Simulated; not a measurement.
# CH4, a composed functional: a self-consistent calculation at fixed positions

Program: an electronic-structure code (development build), plane waves with its own PAW datasets. The system is an isolated atom, molecule or cluster in a periodic box.

## Input

Lengths are in Å, energies in eV and positions fractional. Keys for the starting density, mixing and convergence are left out.

```yaml
crystal:
  lattice:
    - [11.625715, 0.0, 0.0]
    - [0.0, 11.950041, 0.0]
    - [0.0, 0.0, 11.931734]
  atoms:
    - { symbol: C, position: [0.495356241, 0.505956391, 0.494207484] }
    - { symbol: H, position: [0.447344116, 0.569054072, 0.471529094] }
    - { symbol: H, position: [0.557031833, 0.478157683, 0.431607133] }
    - { symbol: H, position: [0.540282493, 0.522314354, 0.568392867] }
    - { symbol: H, position: [0.442968167, 0.430945928, 0.510725308] }
kpoints:
  mp_grid: { grid: [1, 1, 1], shift: [0.0, 0.0, 0.0] }
magnetization:
  spin_polarized: false
scf:
  occupations: { method: cold, width: 0.0369 }
  lower_state_search: "off"
hamiltonian:
  pseudopotentials: { kind: paw }
  xc: { exchange: { slater: 0.19, rpbe: 0.81 }, correlation: lyp }
basis:
  ecutwfc: 420
```

## Result

- Free energy: -313.4755 eV per cell, -62.6951 eV per atom (its zero depends on the PAW datasets)
- Energy extrapolated to zero smearing: -313.4755 eV per cell
- Valence electrons: 8
- k-points at the start of the run: 1
- Spin: not polarised

Electrons near each atom are the smooth valence density's integral over a sphere (radii in Å: C 1.06, H 0.66). The spheres may overlap, only waves up to 11 Å⁻¹ are summed, and the values aren't ionic charges.

| Atom | Electrons |
|---|---|
| C 1 | 4.76 |
| H 2 | 1.03 |
| H 3 | 0.87 |
| H 4 | 0.93 |
| H 5 | 0.86 |

Long-wave Fourier components of the smooth valence density, as its integral over the cell times exp(-iG·r), in electrons:

| h k l | d, Å | Re | Im |
|---|---|---|---|
| 0 1 0 | 11.950 | -7.56 | 0.15 |
| 0 0 1 | 11.932 | -7.56 | -0.25 |
| 1 0 0 | 11.626 | -7.54 | -0.18 |
| 0 1 1 | 8.444 | 7.14 | 0.09 |
| 0 1 -1 | 8.444 | 7.16 | -0.37 |
| 1 1 0 | 8.333 | 7.13 | -0.02 |
| 1 -1 0 | 8.333 | 7.13 | 0.28 |
| 1 0 1 | 8.327 | 7.13 | 0.45 |
| 1 0 -1 | 8.327 | 7.13 | -0.01 |
| 1 1 1 | 6.832 | -6.75 | -0.29 |
| 1 1 -1 | 6.832 | -6.74 | 0.24 |
| 1 -1 1 | 6.832 | -6.76 | -0.47 |
| 1 -1 -1 | 6.832 | -6.74 | -0.15 |
| 0 2 0 | 5.975 | 6.40 | -0.27 |

This state isn't known to be the ground state.
